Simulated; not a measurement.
# Eu2Si4Al4, PBE: a self-consistent calculation at fixed positions

Program: an electronic-structure code (development build), plane waves with its own PAW datasets. The cell matches entry 1519097 of the Crystallography Open Database, at 0.972 times its volume per atom.

## Input

Lengths are in Å, energies in eV and positions fractional. Keys for the starting density, mixing and convergence are left out.

```yaml
crystal:
  lattice:
    - [4.14159729, 0.0, 7.19058951]
    - [-2.07079865, 3.58672628, 0.0]
    - [4.14159729, 0.0, -7.19058951]
  atoms:
    - { symbol: Eu, position: [0.0, 0.0, 0.0], spin: 7.0 }
    - { symbol: Eu, position: [0.5, 0.0, 0.5], spin: 7.0 }
    - { symbol: Si, position: [0.297515, 0.66667, 0.035815] }
    - { symbol: Si, position: [0.797515, 0.66667, 0.535815] }
    - { symbol: Si, position: [0.202485, 0.33333, 0.464185] }
    - { symbol: Si, position: [0.702485, 0.33333, 0.964185] }
    - { symbol: Al, position: [0.481565, 0.66667, 0.851765] }
    - { symbol: Al, position: [0.981565, 0.66667, 0.351765] }
    - { symbol: Al, position: [0.018435, 0.33333, 0.648235] }
    - { symbol: Al, position: [0.518435, 0.33333, 0.148235] }
kpoints:
  mp_grid: { grid: [3, 5, 3], shift: [0.5, 0.0, 0.5] }
magnetization:
  spin_polarized: true
scf:
  occupations: { method: fermi_dirac }
hamiltonian:
  pseudopotentials: { kind: paw }
  xc: pbe
basis:
  ecutwfc: 420
```

## Result

- Free energy: -22229.8562 eV per cell, -2222.9856 eV per atom (its zero depends on the PAW datasets)
- Energy extrapolated to zero smearing: -22229.7626 eV per cell
- Valence electrons: 62
- k-points at the start of the run: 23
- Spin: collinear
- Total spin moment of the cell: about 13.7 μB

Electrons near each atom are the smooth valence density's integral over a sphere (radii in Å: Eu 1.40, Si 1.40, Al 1.40). The spheres may overlap, only waves up to 11 Å⁻¹ are summed, and the values aren't ionic charges. The spin moments are the program's own, from other spheres that don't overlap.

| Atom | Electrons | Spin moment, μB |
|---|---|---|
| Eu 1 | 14.82 | 6.66 |
| Eu 2 | 14.82 | 6.66 |
| Si 3 | 3.47 | -0.03 |
| Si 4 | 3.47 | -0.03 |
| Si 5 | 3.47 | -0.03 |
| Si 6 | 3.47 | -0.03 |
| Al 7 | 2.12 | -0.01 |
| Al 8 | 2.12 | -0.01 |
| Al 9 | 2.12 | -0.01 |
| Al 10 | 2.12 | -0.01 |

Long-wave Fourier components of the smooth valence density, as its integral over the cell times exp(-iG·r), in electrons:

| h k l | d, Å | Re | Im |
|---|---|---|---|
| 1 0 -1 | 7.191 | 23.0 | 0.00 |
| 2 0 -2 | 3.595 | 15.2 | 0.00 |
| 1 0 1 | 3.587 | 17.0 | 0.00 |
| 1 -1 1 | 3.587 | 17.1 | 0.00 |
| 0 1 0 | 3.587 | 17.0 | 0.00 |
| 0 0 2 | 3.210 | 24.6 | 0.00 |
| 2 0 0 | 3.210 | 18.5 | 0.00 |
| 0 1 -2 | 3.210 | 18.5 | 0.00 |
| 1 1 -1 | 3.210 | 24.6 | 0.00 |
| 1 -1 -1 | 3.210 | 18.5 | 0.00 |
| 2 -1 0 | 3.210 | 24.6 | 0.00 |
| 1 0 -3 | 2.539 | 17.9 | 0.00 |
| 3 0 -1 | 2.539 | 17.5 | 0.00 |
| 1 1 -3 | 2.539 | 17.5 | 0.00 |

This state isn't known to be the ground state.
